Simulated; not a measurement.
# Lu2K4, PBE0: a self-consistent calculation at fixed positions

Program: an electronic-structure code (development build), plane waves with its own PAW datasets. The cell is a known structure type with other elements put in, at an estimated volume, with no exact symmetry. It was generated, and needn't be a real material.

## Input

Lengths are in Å, energies in eV and positions fractional. Keys for the starting density, mixing and convergence are left out.

```yaml
crystal:
  lattice:
    - [-0.03091716, 4.62838626, 4.64350692]
    - [4.62834872, -0.021146, 4.63373477]
    - [4.56414002, 4.5544064, 0.0430627]
  atoms:
    - { symbol: Lu, position: [0.014308, 0.02166, 0.981854] }
    - { symbol: Lu, position: [0.239893, 0.244589, 0.244577] }
    - { symbol: K, position: [0.650371, 0.630347, 0.605075] }
    - { symbol: K, position: [0.131736, 0.59678, 0.647297] }
    - { symbol: K, position: [0.615646, 0.631223, 0.125605] }
    - { symbol: K, position: [0.626481, 0.122939, 0.62436] }
kpoints:
  mp_grid: { grid: [2, 2, 2], shift: [0, 0, 0] }
magnetization:
  spin_polarized: false
scf:
  occupations: { method: fermi_dirac }
hamiltonian:
  pseudopotentials: { kind: paw }
  xc: pbe0
basis:
  ecutwfc: 420
```

## Result

The hybrid ran on the mesh above. Its free energy and density were then corrected to a 4×4×4 mesh, by adding the change that a PBE run showed between the two meshes.

- Free energy: -35608.7210 eV per cell, -5934.7868 eV per atom (its zero depends on the PAW datasets)
- Valence electrons: 86
- k-points at the start of the run: 8
- Spin: not polarised

Electrons near each atom are the smooth valence density's integral over a sphere (radii in Å: Lu 1.40, K 1.40). The spheres may overlap, only waves up to 11 Å⁻¹ are summed, and the values aren't ionic charges.

| Atom | Electrons |
|---|---|
| Lu 1 | 22.64 |
| Lu 2 | 22.64 |
| K 3 | 7.95 |
| K 4 | 7.95 |
| K 5 | 7.94 |
| K 6 | 7.95 |

Long-wave Fourier components of the smooth valence density, as its integral over the cell times exp(-iG·r), in electrons:

| h k l | d, Å | Re | Im |
|---|---|---|---|
| 1 0 0 | 5.367 | 13.3 | -13.2 |
| 0 1 0 | 5.352 | 11.7 | -15.1 |
| 1 1 1 | 5.319 | 9.02 | 8.53 |
| 0 0 1 | 5.254 | 12.3 | -9.13 |
| 1 1 0 | 4.617 | -2.46 | -6.62 |
| 0 1 1 | 4.611 | 1.06 | -1.84 |
| 1 0 1 | 4.601 | 0.64 | -1.64 |
| 1 -1 0 | 3.291 | 35.6 | 2.48 |
| 2 1 1 | 3.278 | 35.0 | 1.69 |
| 1 2 1 | 3.275 | 34.6 | -0.23 |
| 1 0 -1 | 3.251 | 34.8 | -5.40 |
| 0 1 -1 | 3.240 | 34.6 | -3.52 |
| 1 1 2 | 3.224 | 34.9 | 1.94 |
| 0 2 1 | 2.799 | 19.8 | 21.6 |

This state isn't known to be the ground state.
